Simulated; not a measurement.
# GdBi2O4I, r2SCAN: a self-consistent calculation at fixed positions

Program: an electronic-structure code (development build), plane waves with its own PAW datasets. The cell is a slab in vacuum. It was generated, and needn't be a real material.

## Input

Lengths are in Å, energies in eV and positions fractional. Keys for the starting density, mixing and convergence are left out.

```yaml
crystal:
  lattice:
    - [10.621984, 0.0, 0.0]
    - [0.123579, 4.062646, 0.0]
    - [0.0, 0.0, 20.30434988]
  atoms:
    - { symbol: Gd, position: [0.929967, 0.013597, 0.49065221] }
    - { symbol: Bi, position: [0.619579, 0.526273, 0.52780412] }
    - { symbol: Bi, position: [0.233181, 0.446294, 0.44411764] }
    - { symbol: O, position: [0.723277, 0.995668, 0.56265411] }
    - { symbol: O, position: [0.815273, 0.500327, 0.45318396] }
    - { symbol: O, position: [0.136647, 0.993545, 0.41862951] }
    - { symbol: O, position: [0.05577, 0.451434, 0.5149851] }
    - { symbol: I, position: [0.324247, 0.925209, 0.58137049] }
kpoints:
  mp_grid: { grid: [2, 5, 1], shift: [0.5, 0.5, 0.0] }
magnetization:
  spin_polarized: true
scf:
  occupations: { method: fermi_dirac, width: 0.031 }
hamiltonian:
  pseudopotentials: { kind: paw }
  xc: r2scan
efield:
  axis: 3
  dipole_correction: true
basis:
  ecutwfc: 500
```

## Result

- Free energy: -43969.8778 eV per cell, -5496.2347 eV per atom (its zero depends on the PAW datasets)
- Energy extrapolated to zero smearing: -43969.8778 eV per cell
- Valence electrons: 89
- k-points at the start of the run: 5
- Spin: collinear
- Total spin moment of the cell: about 7.0 μB

Electrons near each atom are the smooth valence density's integral over a sphere (radii in Å: Gd 1.40, Bi 1.40, O 0.95, I 1.40). The spheres may overlap, only waves up to 11 Å⁻¹ are summed, and the values aren't ionic charges. The spin moments are the program's own, from other spheres that don't overlap.

| Atom | Electrons | Spin moment, μB |
|---|---|---|
| Gd 1 | 15.45 | 6.87 |
| Bi 2 | 12.43 | 0.01 |
| Bi 3 | 12.53 | 0.00 |
| O 4 | 5.48 | -0.01 |
| O 5 | 5.50 | -0.04 |
| O 6 | 5.56 | -0.01 |
| O 7 | 5.55 | -0.02 |
| I 8 | 15.03 | 0.00 |

Long-wave Fourier components of the smooth valence density, as its integral over the cell times exp(-iG·r), in electrons:

| h k l | d, Å | Re | Im |
|---|---|---|---|
| 0 0 1 | 20.304 | -83.0 | 2.92 |
| 1 0 0 | 10.617 | 10.2 | -6.91 |
| 0 0 2 | 10.152 | 66.7 | -4.61 |
| 1 0 1 | 9.409 | -12.0 | -4.78 |
| 1 0 -1 | 9.409 | -9.13 | 13.6 |
| 1 0 2 | 7.338 | 14.6 | 18.2 |
| 1 0 -2 | 7.338 | 8.24 | -13.9 |
| 0 0 3 | 6.768 | -44.8 | 4.46 |
| 1 0 3 | 5.707 | -17.4 | -29.5 |
| 1 0 -3 | 5.707 | -7.16 | 9.08 |
| 2 0 0 | 5.309 | -15.7 | 1.47 |
| 2 0 1 | 5.136 | 8.89 | -1.71 |
| 2 0 -1 | 5.136 | 17.3 | -0.36 |
| 0 0 4 | 5.076 | 22.9 | -2.70 |

This state isn't known to be the ground state.
